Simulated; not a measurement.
# W4C2Se2, PBEsol with spin-orbit coupling: a self-consistent calculation at fixed positions

Program: an electronic-structure code (development build), plane waves with its own PAW datasets. The cell is a known structure type with other elements put in, at an estimated volume. It was generated, and needn't be a real material.

## Input

Lengths are in Å, energies in eV and positions fractional. Keys for the starting density, mixing and convergence are left out.

```yaml
crystal:
  lattice:
    - [1.664053, 2.882223, 0.0]
    - [-1.664053, 2.882223, 0.0]
    - [0.0, 0.0, 11.612083]
  atoms:
    - { symbol: W, position: [0.33333, 0.33334, 0.099] }
    - { symbol: W, position: [0.66666, 0.66667, 0.599] }
    - { symbol: W, position: [0.33333, 0.33334, 0.401] }
    - { symbol: W, position: [0.66667, 0.66667, 0.901] }
    - { symbol: C, position: [0.0, 0.0, 0.0] }
    - { symbol: C, position: [0.0, 0.0, 0.5] }
    - { symbol: Se, position: [0.66667, 0.66666, 0.25] }
    - { symbol: Se, position: [0.33334, 0.33333, 0.75] }
kpoints:
  mp_grid: { grid: [6, 6, 2], shift: [0.0, 0.0, 0.0] }
magnetization:
  noncollinear: true
  spin_orbit: true
scf:
  occupations: { method: fermi_dirac, width: 0.0362 }
hamiltonian:
  pseudopotentials: { kind: paw_fr }
  xc: pbesol
basis:
  ecutwfc: 420
```

## Result

- Free energy: -52461.3934 eV per cell, -6557.6742 eV per atom (its zero depends on the PAW datasets)
- Energy extrapolated to zero smearing: -52461.3696 eV per cell
- Valence electrons: 96
- k-points at the start of the run: 14
- Spin: spinor wavefunctions, with every site's spin moment under 0.01 μB

Electrons near each atom are the smooth valence density's integral over a sphere (radii in Å: W 1.40, C 1.06, Se 1.40). The spheres may overlap, only waves up to 11 Å⁻¹ are summed, and the values aren't ionic charges.

| Atom | Electrons |
|---|---|
| W 1 | 12.61 |
| W 2 | 12.61 |
| W 3 | 12.61 |
| W 4 | 12.61 |
| C 5 | 3.91 |
| C 6 | 3.91 |
| Se 7 | 15.55 |
| Se 8 | 15.55 |

Long-wave Fourier components of the smooth valence density, as its integral over the cell times exp(-iG·r), in electrons:

| h k l | d, Å | Re | Im |
|---|---|---|---|
| 0 0 2 | 5.806 | -6.54 | 0.00 |
| 0 0 4 | 2.903 | 3.50 | 0.00 |
| 0 1 0 | 2.882 | -20.0 | 0.00 |
| 1 0 0 | 2.882 | -20.0 | 0.00 |
| 1 1 0 | 2.882 | -20.0 | 0.00 |
| 0 1 1 | 2.797 | 4.37 | 0.00 |
| 0 1 -1 | 2.797 | -4.37 | 0.00 |
| 1 0 1 | 2.797 | 4.37 | 0.00 |
| 1 0 -1 | 2.797 | -4.37 | 0.00 |
| 1 1 1 | 2.797 | -4.37 | 0.00 |
| 1 1 -1 | 2.797 | 4.37 | 0.00 |
| 0 1 2 | 2.582 | 9.72 | 0.00 |
| 0 1 -2 | 2.582 | 9.72 | 0.00 |
| 1 0 2 | 2.582 | 9.72 | 0.00 |

This state isn't known to be the ground state.
